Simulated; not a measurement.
# H4PtNa2, r2SCAN: a self-consistent calculation at fixed positions

Program: an electronic-structure code (development build), plane waves with its own PAW datasets. The cell is strained, with displaced atoms. It was generated, and needn't be a real material.

## Input

Lengths are in Å, energies in eV and positions fractional. Keys for the starting density, mixing and convergence are left out.

```yaml
crystal:
  lattice:
    - [-2.639546, 2.473322, 3.223084]
    - [2.668875, -2.810319, 3.506986]
    - [2.558233, 2.729007, -3.484256]
  atoms:
    - { symbol: H, position: [0.219733, 0.210159, 0.433519] }
    - { symbol: H, position: [0.219437, 0.78038, 0.989885] }
    - { symbol: H, position: [0.776437, 0.789085, 0.569687] }
    - { symbol: H, position: [0.77864, 0.224747, 0.998184] }
    - { symbol: Pt, position: [0.01779, 0.005119, 0.016525] }
    - { symbol: Na, position: [0.748936, 0.246473, 0.509609] }
    - { symbol: Na, position: [0.249539, 0.73099, 0.496629] }
kpoints:
  mp_grid: { grid: [5, 4, 5], shift: [0.5, 0.5, 0.5] }
magnetization:
  spin_polarized: false
scf:
  occupations: { method: methfessel_paxton, width: 0.0105 }
  lower_state_search: "off"
hamiltonian:
  pseudopotentials: { kind: paw }
  xc: r2scan
basis:
  ecutwfc: 500
```

## Result

- Free energy: -15580.6580 eV per cell, -2225.8083 eV per atom (its zero depends on the PAW datasets)
- Energy extrapolated to zero smearing: -15580.6580 eV per cell
- Valence electrons: 40
- k-points at the start of the run: 50
- Spin: not polarised

Electrons near each atom are the smooth valence density's integral over a sphere (radii in Å: H 0.66, Pt 1.40, Na 1.40). The spheres may overlap, only waves up to 11 Å⁻¹ are summed, and the values aren't ionic charges.

| Atom | Electrons |
|---|---|
| H 1 | 0.81 |
| H 2 | 0.74 |
| H 3 | 0.73 |
| H 4 | 0.68 |
| Pt 5 | 17.53 |
| Na 6 | 8.27 |
| Na 7 | 8.27 |

Long-wave Fourier components of the smooth valence density, as the integral over the cell of the density times exp(-iG·r), in electrons:

| h k l | d, Å | Re | Im |
|---|---|---|---|
| 0 1 -1 | 4.313 | 14.8 | 0.99 |
| 0 1 0 | 4.134 | 13.7 | -0.50 |
| 1 0 -1 | 4.109 | 15.0 | -0.09 |
| 1 0 0 | 3.915 | 13.8 | -1.47 |
| 1 -1 0 | 3.736 | -1.39 | -0.13 |
| 0 0 1 | 3.624 | -1.58 | -0.99 |
| 1 1 -1 | 3.352 | 1.20 | -1.85 |
| 1 -1 -1 | 2.613 | 19.5 | -0.36 |
| 0 2 -1 | 2.596 | 21.7 | 2.49 |
| 1 -1 1 | 2.591 | 19.2 | -2.84 |
| 1 1 -2 | 2.545 | 21.4 | 1.88 |
| 2 0 -1 | 2.405 | 20.4 | -0.60 |
| 1 1 0 | 2.384 | 20.2 | -0.33 |
| 1 -2 1 | 2.285 | 6.58 | -1.15 |

This state isn't known to be the ground state.
